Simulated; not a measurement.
# Y3Pd2O10, a composed functional +U: a self-consistent calculation at fixed positions

Program: an electronic-structure code (development build), plane waves with its own PAW datasets. The cell is a known structure type with other elements put in, at an estimated volume. It was generated, and needn't be a real material.

## Input

Lengths are in Å, energies in eV and positions fractional. Keys for the starting density, mixing and convergence are left out.

```yaml
crystal:
  lattice:
    - [3.889167, 3.914731, 0.0]
    - [3.889167, -3.914731, 0.0]
    - [2.97667, 0.0, -6.16853]
  atoms:
    - { symbol: "Y", position: [0.5, 0.5, 0.0] }
    - { symbol: "Y", position: [0.24319, 0.75681, 0.5] }
    - { symbol: "Y", position: [0.75681, 0.24319, 0.5] }
    - { symbol: Pd, position: [0.13397, 0.13397, 0.82162] }
    - { symbol: Pd, position: [0.86603, 0.86603, 0.17838] }
    - { symbol: O, position: [0.86059, 0.86059, 0.8941] }
    - { symbol: O, position: [0.13941, 0.13941, 0.1059] }
    - { symbol: O, position: [0.37728, 0.90258, 0.78779] }
    - { symbol: O, position: [0.09742, 0.62272, 0.21221] }
    - { symbol: O, position: [0.62272, 0.09742, 0.21221] }
    - { symbol: O, position: [0.90258, 0.37728, 0.78779] }
    - { symbol: O, position: [0.40242, 0.40242, 0.71862] }
    - { symbol: O, position: [0.59758, 0.59758, 0.28138] }
    - { symbol: O, position: [0.17857, 0.17857, 0.52311] }
    - { symbol: O, position: [0.82143, 0.82143, 0.47689] }
kpoints:
  mp_grid: { grid: [4, 4, 3], shift: [0.0, 0.0, 0.5] }
magnetization:
  spin_polarized: false
scf:
  occupations: { method: fermi_dirac, width: 0.0961 }
  lower_state_search: "off"
hamiltonian:
  pseudopotentials: { kind: paw }
  xc: { exchange: r2scan, correlation: pbe }
  hubbard:
    projectors: all-electron-ortho-atomic
    sites: [{ species: Pd, l: d, u_eff: 2.59 }]
basis:
  ecutwfc: 500
```

## Result

- Free energy: -31232.1190 eV per cell, -2082.1413 eV per atom (its zero depends on the PAW datasets)
- Energy extrapolated to zero smearing: -31231.9321 eV per cell
- Valence electrons: 129
- k-points at the start of the run: 17
- Spin: not polarised

Electrons near each atom are the smooth valence density's integral over a sphere (radii in Å: Y 1.40, Pd 1.40, O 0.95). The spheres may overlap, only waves up to 11 Å⁻¹ are summed, and the values aren't ionic charges.

| Atom | Electrons |
|---|---|
| Y 1 | 8.63 |
| Y 2 | 8.63 |
| Y 3 | 8.63 |
| Pd 4 | 18.70 |
| Pd 5 | 18.70 |
| O 6 | 5.66 |
| O 7 | 5.66 |
| O 8 | 5.67 |
| O 9 | 5.67 |
| O 10 | 5.67 |
| O 11 | 5.67 |
| O 12 | 5.76 |
| O 13 | 5.76 |
| O 14 | 5.68 |
| O 15 | 5.68 |

Eigenvalues of the Hubbard occupation matrices (for one spin):

- Pd 4 4d: 0.59 0.61 0.92 0.94 0.96
- Pd 5 4d: 0.59 0.61 0.92 0.94 0.96

Long-wave Fourier components of the smooth valence density, as its integral over the cell times exp(-iG·r), in electrons:

| h k l | d, Å | Re | Im |
|---|---|---|---|
| 0 0 1 | 6.168 | 5.82 | 0.00 |
| 0 1 0 | 5.221 | 16.6 | 0.00 |
| 1 0 0 | 5.221 | 16.6 | 0.00 |
| 0 1 1 | 4.830 | 26.5 | 0.00 |
| 1 0 1 | 4.830 | 26.5 | 0.00 |
| 1 -1 0 | 3.915 | 30.6 | 0.00 |
| 1 1 1 | 3.847 | 24.2 | 0.00 |
| 1 1 0 | 3.503 | 7.22 | 0.00 |
| 0 1 -1 | 3.469 | -16.9 | 0.00 |
| 1 0 -1 | 3.469 | -16.9 | 0.00 |
| 1 -1 1 | 3.305 | 19.3 | 0.00 |
| 1 -1 -1 | 3.305 | 19.3 | 0.00 |
| 0 1 2 | 3.138 | -0.19 | 0.00 |
| 1 0 2 | 3.138 | -0.19 | 0.00 |

This state isn't known to be the ground state.
